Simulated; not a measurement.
# TlS2Rb, r2SCAN: a self-consistent calculation at fixed positions

Program: an electronic-structure code (development build), plane waves with its own PAW datasets. The cell is a known structure type with other elements put in, at an estimated volume. It was generated, and needn't be a real material.

## Input

Lengths are in Å, energies in eV and positions fractional. Keys for the starting density, mixing and convergence are left out.

```yaml
crystal:
  lattice:
    - [2.012024, 3.484924, 0.0]
    - [-2.012024, 3.484924, 0.0]
    - [0.0, -2.323282, 7.590241]
  atoms:
    - { symbol: Tl, position: [0.5, 0.5, 0.5] }
    - { symbol: S, position: [0.2309, 0.2309, 0.6927] }
    - { symbol: S, position: [0.7691, 0.7691, 0.3073] }
    - { symbol: Rb, position: [0.0, 0.0, 0.0] }
kpoints:
  mp_grid: { grid: [5, 5, 3], shift: [0.0, 0.0, 0.0] }
magnetization:
  spin_polarized: false
scf:
  occupations: { method: fermi_dirac }
  lower_state_search: "off"
hamiltonian:
  pseudopotentials: { kind: paw }
  xc: r2scan
basis:
  ecutwfc: 500
```

## Result

- Free energy: -16550.9922 eV per cell, -4137.7481 eV per atom (its zero depends on the PAW datasets)
- Energy extrapolated to zero smearing: -16550.9920 eV per cell
- Valence electrons: 34
- k-points at the start of the run: 24
- Spin: not polarised

Electrons near each atom are the smooth valence density's integral over a sphere (radii in Å: Tl 1.40, S 1.32, Rb 1.40). The spheres may overlap, only waves up to 11 Å⁻¹ are summed, and the values aren't ionic charges.

| Atom | Electrons |
|---|---|
| Tl 1 | 11.15 |
| S 2 | 5.27 |
| S 3 | 5.27 |
| Rb 4 | 7.49 |

Long-wave Fourier components of the smooth valence density, as its integral over the cell times exp(-iG·r), in electrons:

| h k l | d, Å | Re | Im |
|---|---|---|---|
| 0 0 1 | 7.590 | -7.63 | 0.00 |
| 0 0 2 | 3.795 | 8.19 | 0.00 |
| 1 1 -1 | 3.445 | -2.16 | 0.00 |
| 0 1 0 | 3.445 | -2.16 | 0.00 |
| 1 0 0 | 3.445 | -2.16 | 0.00 |
| 1 1 0 | 3.332 | 6.23 | 0.00 |
| 0 1 -1 | 3.332 | 6.23 | 0.00 |
| 1 0 -1 | 3.332 | 6.23 | 0.00 |
| 1 1 -2 | 2.972 | 15.6 | 0.00 |
| 0 1 1 | 2.972 | 15.6 | 0.00 |
| 1 0 1 | 2.972 | 15.6 | 0.00 |
| 1 1 1 | 2.768 | -0.05 | 0.00 |
| 0 1 -2 | 2.768 | -0.05 | 0.00 |
| 1 0 -2 | 2.768 | -0.05 | 0.00 |

This state isn't known to be the ground state.
